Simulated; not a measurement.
# Co2O8Fe4, r2SCAN: a self-consistent calculation at fixed positions

Program: an electronic-structure code (development build), plane waves with its own PAW datasets. The cell is a known structure type with other elements put in, at an estimated volume. It was generated, and needn't be a real material.

## Input

Lengths are in Å, energies in eV and positions fractional. Keys for the starting density, mixing and convergence are left out.

```yaml
crystal:
  lattice:
    - [-2.87403904, 2.87403904, 4.05680498]
    - [2.87403904, -2.87403904, 4.05680498]
    - [2.87403904, 2.87403904, -4.05680498]
  atoms:
    - { symbol: Co, position: [0.875, 0.125, 0.75] }
    - { symbol: Co, position: [0.125, 0.875, 0.25] }
    - { symbol: O, position: [0.2598, 0.7415, 0.5183] }
    - { symbol: O, position: [0.7415, 0.7232, 0.4817] }
    - { symbol: O, position: [0.7232, 0.7415, 0.9817] }
    - { symbol: O, position: [0.7415, 0.2598, 0.0183] }
    - { symbol: O, position: [0.7402, 0.2585, 0.4817] }
    - { symbol: O, position: [0.2585, 0.7402, 0.9817] }
    - { symbol: O, position: [0.2768, 0.2585, 0.0183] }
    - { symbol: O, position: [0.2585, 0.2768, 0.5183] }
    - { symbol: Fe, position: [0.5, 0.5, 0.0] }
    - { symbol: Fe, position: [0.5, 0.0, 0.0] }
    - { symbol: Fe, position: [0.0, 0.5, 0.5] }
    - { symbol: Fe, position: [0.5, 0.5, 0.5] }
kpoints:
  mp_grid: { grid: [4, 4, 5], shift: [0.0, 0.0, 0.5] }
magnetization:
  spin_polarized: false
scf:
  occupations: { method: gaussian, width: 0.0136 }
  lower_state_search: "off"
hamiltonian:
  pseudopotentials: { kind: paw }
  xc: r2scan
basis:
  ecutwfc: 500
```

## Result

- Free energy: -32749.0156 eV per cell, -2339.2154 eV per atom (its zero depends on the PAW datasets)
- Energy extrapolated to zero smearing: -32749.0148 eV per cell
- Valence electrons: 146
- k-points at the start of the run: 27
- Spin: not polarised

Electrons near each atom are the smooth valence density's integral over a sphere (radii in Å: Co 1.39, O 0.95, Fe 1.40). The spheres may overlap, only waves up to 11 Å⁻¹ are summed, and the values aren't ionic charges.

| Atom | Electrons |
|---|---|
| Co 1 | 17.25 |
| Co 2 | 17.25 |
| O 3 | 5.75 |
| O 4 | 5.75 |
| O 5 | 5.75 |
| O 6 | 5.75 |
| O 7 | 5.75 |
| O 8 | 5.75 |
| O 9 | 5.75 |
| O 10 | 5.75 |
| Fe 11 | 16.54 |
| Fe 12 | 16.54 |
| Fe 13 | 16.54 |
| Fe 14 | 16.54 |

Long-wave Fourier components of the smooth valence density, as its integral over the cell times exp(-iG·r), in electrons:

| h k l | d, Å | Re | Im |
|---|---|---|---|
| 0 1 0 | 4.690 | -10.1 | 0.00 |
| 0 1 -1 | 4.690 | 10.1 | 0.00 |
| 1 0 0 | 4.690 | -10.1 | 0.00 |
| 1 0 -1 | 4.690 | -10.1 | 0.00 |
| 1 -1 1 | 2.874 | -24.8 | 0.00 |
| 1 -1 -1 | 2.874 | 24.8 | 0.00 |
| 0 2 -1 | 2.871 | -24.8 | 0.00 |
| 1 1 0 | 2.871 | 24.8 | 0.00 |
| 1 1 -2 | 2.871 | -24.8 | 0.00 |
| 2 0 -1 | 2.871 | 24.8 | 0.00 |
| 0 1 1 | 2.451 | 34.9 | 0.00 |
| 0 1 -2 | 2.451 | -34.9 | 0.00 |
| 1 0 1 | 2.451 | -34.9 | 0.00 |
| 1 0 -2 | 2.451 | -34.9 | 0.00 |

This state isn't known to be the ground state.
